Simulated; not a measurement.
# HMg2, PBE: a self-consistent calculation at fixed positions

Program: an electronic-structure code (development build), plane waves with its own PAW datasets. The cell is a known structure type with other elements put in, then strained and with its atoms displaced. It was generated, and needn't be a real material.

## Input

Lengths are in Å, energies in eV and positions fractional. Keys for the starting density, mixing and convergence are left out.

```yaml
crystal:
  lattice:
    - [0.022987, 2.904355, 2.853676]
    - [2.818413, 0.057134, 2.819529]
    - [2.805, 2.856795, 0.070547]
  atoms:
    - { symbol: H, position: [0.003231, 0.004798, 0.018223] }
    - { symbol: Mg, position: [0.253433, 0.277183, 0.209199] }
    - { symbol: Mg, position: [0.759807, 0.75409, 0.746066] }
kpoints:
  mp_grid: { grid: [6, 6, 6], shift: [0.0, 0.5, 0.0] }
magnetization:
  spin_polarized: false
scf:
  occupations: { method: fermi_dirac }
  lower_state_search: "off"
hamiltonian:
  pseudopotentials: { kind: paw }
  xc: pbe
basis:
  ecutwfc: 420
```

## Result

- Free energy: -3862.0399 eV per cell, -1287.3466 eV per atom (its zero depends on the PAW datasets)
- Energy extrapolated to zero smearing: -3862.0259 eV per cell
- Valence electrons: 21
- k-points at the start of the run: 108
- Spin: not polarised

Electrons near each atom are the smooth valence density's integral over a sphere (radii in Å: H 0.66, Mg 1.40). The spheres may overlap, only waves up to 11 Å⁻¹ are summed, and the values aren't ionic charges.

| Atom | Electrons |
|---|---|
| H 1 | 0.58 |
| Mg 2 | 8.98 |
| Mg 3 | 8.98 |

Long-wave Fourier components of the smooth valence density, as its integral over the cell times exp(-iG·r), in electrons:

| h k l | d, Å | Re | Im |
|---|---|---|---|
| 1 1 1 | 3.311 | -0.24 | -0.12 |
| 1 0 0 | 3.275 | 1.00 | -0.02 |
| 0 1 0 | 3.224 | -0.36 | 0.09 |
| 0 0 1 | 3.203 | 2.36 | 0.15 |
| 1 0 1 | 2.850 | -12.9 | -1.45 |
| 0 1 1 | 2.800 | -13.0 | -0.68 |
| 1 1 0 | 2.800 | -12.8 | 1.87 |
| 2 1 1 | 2.035 | 12.0 | -0.56 |
| 1 1 2 | 2.001 | 11.6 | 1.47 |
| 1 -1 0 | 1.994 | 11.8 | 0.65 |
| 1 2 1 | 1.993 | 11.8 | -1.20 |
| 1 0 -1 | 1.967 | 11.6 | -2.01 |
| 0 1 -1 | 1.962 | 11.3 | -2.60 |
| 2 1 2 | 1.735 | 2.32 | 0.11 |

This state isn't known to be the ground state.
